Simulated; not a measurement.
# TiCsNa2O2, HSE06: a self-consistent calculation at fixed positions

Program: an electronic-structure code (development build), plane waves with its own PAW datasets. The cell is a known structure type with other elements put in, at an estimated volume. It was generated, and needn't be a real material.

## Input

Lengths are in Å, energies in eV and positions fractional. Keys for the starting density, mixing and convergence are left out.

```yaml
crystal:
  lattice:
    - [0.0, 4.509988, 0.0]
    - [4.509988, 0.0, 0.0]
    - [2.254994, 2.254994, -5.675789]
  atoms:
    - { symbol: Ti, position: [0.0, 0.0, 0.0], spin: 1.0 }
    - { symbol: Cs, position: [0.581, 0.581, 0.838], spin: 0.0 }
    - { symbol: Na, position: [0.266, 0.766, 0.468], spin: 0.0 }
    - { symbol: Na, position: [0.766, 0.266, 0.468], spin: 0.0 }
    - { symbol: O, position: [0.833, 0.833, 0.334], spin: 0.0 }
    - { symbol: O, position: [0.159, 0.159, 0.682], spin: 0.0 }
kpoints:
  mp_grid: { grid: [4, 4, 3], shift: [0, 0, 0] }
magnetization:
  spin_polarized: true
scf:
  occupations: { method: fermi_dirac }
hamiltonian:
  pseudopotentials: { kind: paw }
  xc: hse06
basis:
  ecutwfc: 420
```

## Result

- Free energy: -12283.9193 eV per cell, -2047.3199 eV per atom (its zero depends on the PAW datasets)
- Energy extrapolated to zero smearing: -12283.9065 eV per cell
- Valence electrons: 51
- k-points at the start of the run: 17
- Spin: collinear
- Total spin moment of the cell: about 2.1 μB

Electrons near each atom are the smooth valence density's integral over a sphere (radii in Å: Ti 1.40, Cs 1.40, Na 1.40, O 0.95). The spheres may overlap, only waves up to 11 Å⁻¹ are summed, and the values aren't ionic charges. The spin moments are the program's own, from other spheres that don't overlap.

| Atom | Electrons | Spin moment, μB |
|---|---|---|
| Ti 1 | 11.53 | 0.81 |
| Cs 2 | 6.77 | 0.09 |
| Na 3 | 8.36 | 0.00 |
| Na 4 | 8.36 | 0.00 |
| O 5 | 5.70 | -0.04 |
| O 6 | 5.71 | -0.04 |

Long-wave Fourier components of the smooth valence density, as its integral over the cell times exp(-iG·r), in electrons:

| h k l | d, Å | Re | Im |
|---|---|---|---|
| 0 0 1 | 5.676 | -7.43 | 2.45 |
| 0 1 0 | 4.191 | 10.3 | 2.58 |
| 0 1 1 | 4.191 | 10.3 | -2.58 |
| 1 0 0 | 4.191 | 10.3 | 2.58 |
| 1 0 1 | 4.191 | 10.3 | -2.58 |
| 1 1 1 | 3.189 | 6.78 | 0.00 |
| 1 -1 0 | 3.189 | 6.78 | 0.00 |
| 0 1 2 | 2.899 | -1.97 | -2.08 |
| 0 1 -1 | 2.899 | -1.97 | 2.08 |
| 1 0 2 | 2.899 | -1.97 | -2.08 |
| 1 0 -1 | 2.899 | -1.97 | 2.08 |
| 0 0 2 | 2.838 | 12.8 | 8.00 |
| 1 1 0 | 2.780 | 16.7 | -4.95 |
| 1 1 2 | 2.780 | 16.7 | 4.95 |

This state isn't known to be the ground state. A hybrid can settle in a wrong state on a partly filled d or f shell, so these values are doubtful.
